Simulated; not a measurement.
# F12Ti2Ag2, a composed functional: a self-consistent calculation at fixed positions

Program: an electronic-structure code (development build), plane waves with its own PAW datasets. The cell is a slab in vacuum. It was generated, and needn't be a real material.

## Input

Lengths are in Å, energies in eV and positions fractional. Keys for the starting density, mixing and convergence are left out.

```yaml
crystal:
  lattice:
    - [5.047423, 0.0, 0.0]
    - [0.327239, 5.698974, 0.0]
    - [0.0, 0.0, 23.56637371]
  atoms:
    - { symbol: F, position: [0.495716, 0.345084, 0.36068341] }
    - { symbol: F, position: [0.986412, 0.729615, 0.52595333] }
    - { symbol: F, position: [0.276321, 0.831301, 0.37987458] }
    - { symbol: F, position: [0.761066, 0.208584, 0.54590287] }
    - { symbol: Ti, position: [0.130971, 0.772648, 0.45252496] }
    - { symbol: Ti, position: [0.608633, 0.176945, 0.61698852] }
    - { symbol: F, position: [0.963874, 0.495388, 0.43346492] }
    - { symbol: F, position: [0.446101, 0.900547, 0.59933843] }
    - { symbol: F, position: [0.306113, 0.057704, 0.47156946] }
    - { symbol: F, position: [0.784365, 0.449342, 0.63842844] }
    - { symbol: F, position: [0.432162, 0.603359, 0.47329303] }
    - { symbol: F, position: [0.903096, 0.9999, 0.63931659] }
    - { symbol: F, position: [0.82571, 0.967637, 0.42963318] }
    - { symbol: F, position: [0.311445, 0.365267, 0.59847259] }
    - { symbol: Ag, position: [0.634877, 0.291623, 0.4548136] }
    - { symbol: Ag, position: [0.114478, 0.675303, 0.61611794] }
  symmetry: { detect: false, time_reversal: true }
kpoints:
  mp_grid: { grid: [4, 3, 1], shift: [0.5, 0.5, 0.0] }
magnetization:
  spin_polarized: true
scf:
  occupations: { method: fermi_dirac }
  lower_state_search: "off"
hamiltonian:
  pseudopotentials: { kind: paw }
  xc:
    exchange: { pbe: { weight: 1.0, kappa: 0.659, mu: 0.2092 } }
    correlation: { pbe: 1.0 }
efield:
  axis: 3
  dipole_correction: true
basis:
  ecutwfc: 420
```

## Result

- Free energy: -29831.6681 eV per cell, -1864.4793 eV per atom (its zero depends on the PAW datasets)
- Energy extrapolated to zero smearing: -29831.5714 eV per cell
- Valence electrons: 146
- k-points at the start of the run: 6
- Spin: collinear
- Total spin moment of the cell: about 1.8 μB

Electrons near each atom are the smooth valence density's integral over a sphere (radii in Å: F 0.96, Ti 1.40, Ag 1.40). The spheres may overlap, only waves up to 11 Å⁻¹ are summed, and the values aren't ionic charges. The spin moments are the program's own, from other spheres that don't overlap.

| Atom | Electrons | Spin moment, μB |
|---|---|---|
| F 1 | 6.38 | 0.67 |
| F 2 | 6.71 | 0.00 |
| F 3 | 6.60 | 0.07 |
| F 4 | 6.67 | 0.02 |
| Ti 5 | 12.15 | 0.00 |
| Ti 6 | 12.18 | 0.00 |
| F 7 | 6.69 | 0.08 |
| F 8 | 6.70 | 0.00 |
| F 9 | 6.68 | 0.08 |
| F 10 | 6.70 | 0.00 |
| F 11 | 6.75 | 0.07 |
| F 12 | 6.73 | 0.00 |
| F 13 | 6.68 | 0.10 |
| F 14 | 6.74 | 0.00 |
| Ag 15 | 17.85 | 0.61 |
| Ag 16 | 18.06 | 0.01 |

Long-wave Fourier components of the smooth valence density, as the integral over the cell of the density times exp(-iG·r), in electrons:

| h k l | d, Å | Re | Im |
|---|---|---|---|
| 0 0 1 | 23.566 | -122 | 15.2 |
| 0 0 2 | 11.783 | 63.6 | -17.1 |
| 0 0 3 | 7.856 | -1.67 | 1.44 |
| 0 0 4 | 5.892 | -34.9 | 24.8 |
| 0 1 0 | 5.699 | -3.55 | 0.17 |
| 0 1 1 | 5.539 | 0.45 | -0.05 |
| 0 1 -1 | 5.539 | 4.81 | -0.25 |
| 0 1 2 | 5.130 | 2.28 | -0.24 |
| 0 1 -2 | 5.130 | -3.49 | -0.19 |
| 1 0 0 | 5.039 | -0.44 | 1.18 |
| 1 0 1 | 4.928 | -2.89 | 7.81 |
| 1 0 -1 | 4.928 | 4.10 | -9.93 |
| 0 0 5 | 4.713 | 36.4 | -47.9 |
| 1 0 2 | 4.633 | 1.81 | -9.40 |

This state isn't known to be the ground state.
